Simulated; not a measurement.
# Se8Sn2Cd2Cu4, PBE: a self-consistent calculation at fixed positions

Program: an electronic-structure code (development build), plane waves with its own PAW datasets. The cell is a slab in vacuum. It was generated, and needn't be a real material.

## Input

Lengths are in Å, energies in eV and positions fractional. Keys for the starting density, mixing and convergence are left out.

```yaml
crystal:
  lattice:
    - [5.71852, 0.0, 0.0]
    - [2.744974, -10.160238, 0.0]
    - [0.0, 0.0, 23.90490486]
  atoms:
    - { symbol: Se, position: [0.267332, 0.99447, 0.44917452] }
    - { symbol: Se, position: [0.049895, 0.459732, 0.57821334] }
    - { symbol: Se, position: [0.437177, 0.641092, 0.48243522] }
    - { symbol: Se, position: [0.177335, 0.097986, 0.59133117] }
    - { symbol: Se, position: [0.82941, 0.768594, 0.38377937] }
    - { symbol: Se, position: [0.631677, 0.213794, 0.51113653] }
    - { symbol: Se, position: [0.061784, 0.396385, 0.41646613] }
    - { symbol: Se, position: [0.875422, 0.855302, 0.53639359] }
    - { symbol: Sn, position: [0.378891, 0.193817, 0.43343597] }
    - { symbol: Sn, position: [0.180049, 0.659269, 0.55483812] }
    - { symbol: Cd, position: [0.736721, 0.432366, 0.48942011] }
    - { symbol: Cd, position: [0.563525, 0.898803, 0.61622063] }
    - { symbol: Cu, position: [0.611035, 0.798911, 0.46126741] }
    - { symbol: Cu, position: [0.391876, 0.258924, 0.58496717] }
    - { symbol: Cu, position: [0.184737, 0.574971, 0.39945799] }
    - { symbol: Cu, position: [0.988486, 0.039611, 0.52578034] }
kpoints:
  mp_grid: { grid: [3, 2, 1], shift: [0.0, 0.0, 0.0] }
magnetization:
  spin_polarized: false
scf:
  occupations: { method: fermi_dirac }
hamiltonian:
  pseudopotentials: { kind: paw }
  xc: pbe
basis:
  ecutwfc: 420
```

## Result

- Free energy: -98807.4719 eV per cell, -6175.4670 eV per atom (its zero depends on the PAW datasets)
- Energy extrapolated to zero smearing: -98807.3451 eV per cell
- Valence electrons: 272
- k-points at the start of the run: 4
- Spin: not polarised

Electrons near each atom are the smooth valence density's integral over a sphere (radii in Å: Se 1.40, Sn 1.40, Cd 1.40, Cu 1.40). The spheres may overlap, only waves up to 11 Å⁻¹ are summed, and the values aren't ionic charges.

| Atom | Electrons |
|---|---|
| Se 1 | 15.13 |
| Se 2 | 15.02 |
| Se 3 | 15.48 |
| Se 4 | 15.26 |
| Se 5 | 14.95 |
| Se 6 | 15.36 |
| Se 7 | 15.24 |
| Se 8 | 15.32 |
| Sn 9 | 12.46 |
| Sn 10 | 12.59 |
| Cd 11 | 18.90 |
| Cd 12 | 18.64 |
| Cu 13 | 18.87 |
| Cu 14 | 18.60 |
| Cu 15 | 18.43 |
| Cu 16 | 19.15 |

Long-wave Fourier components of the smooth valence density, as its integral over the cell times exp(-iG·r), in electrons:

| h k l | d, Å | Re | Im |
|---|---|---|---|
| 0 0 1 | 23.905 | -244 | 3.37 |
| 0 0 2 | 11.953 | 171 | -5.53 |
| 0 1 0 | 10.160 | 7.23 | 8.03 |
| 0 1 1 | 9.351 | 8.29 | 16.2 |
| 0 1 -1 | 9.351 | -20.8 | -25.9 |
| 0 0 3 | 7.968 | -80.6 | 5.72 |
| 0 1 2 | 7.741 | -19.1 | -34.3 |
| 0 1 -2 | 7.741 | 27.7 | 30.4 |
| 0 1 3 | 6.270 | 20.2 | 35.8 |
| 0 1 -3 | 6.270 | -27.1 | -22.6 |
| 0 0 4 | 5.976 | 4.28 | -3.86 |
| 1 0 0 | 5.521 | 2.16 | -17.8 |
| 1 1 0 | 5.488 | -43.2 | 10.6 |
| 1 0 1 | 5.379 | 1.14 | 5.03 |

This state isn't known to be the ground state.
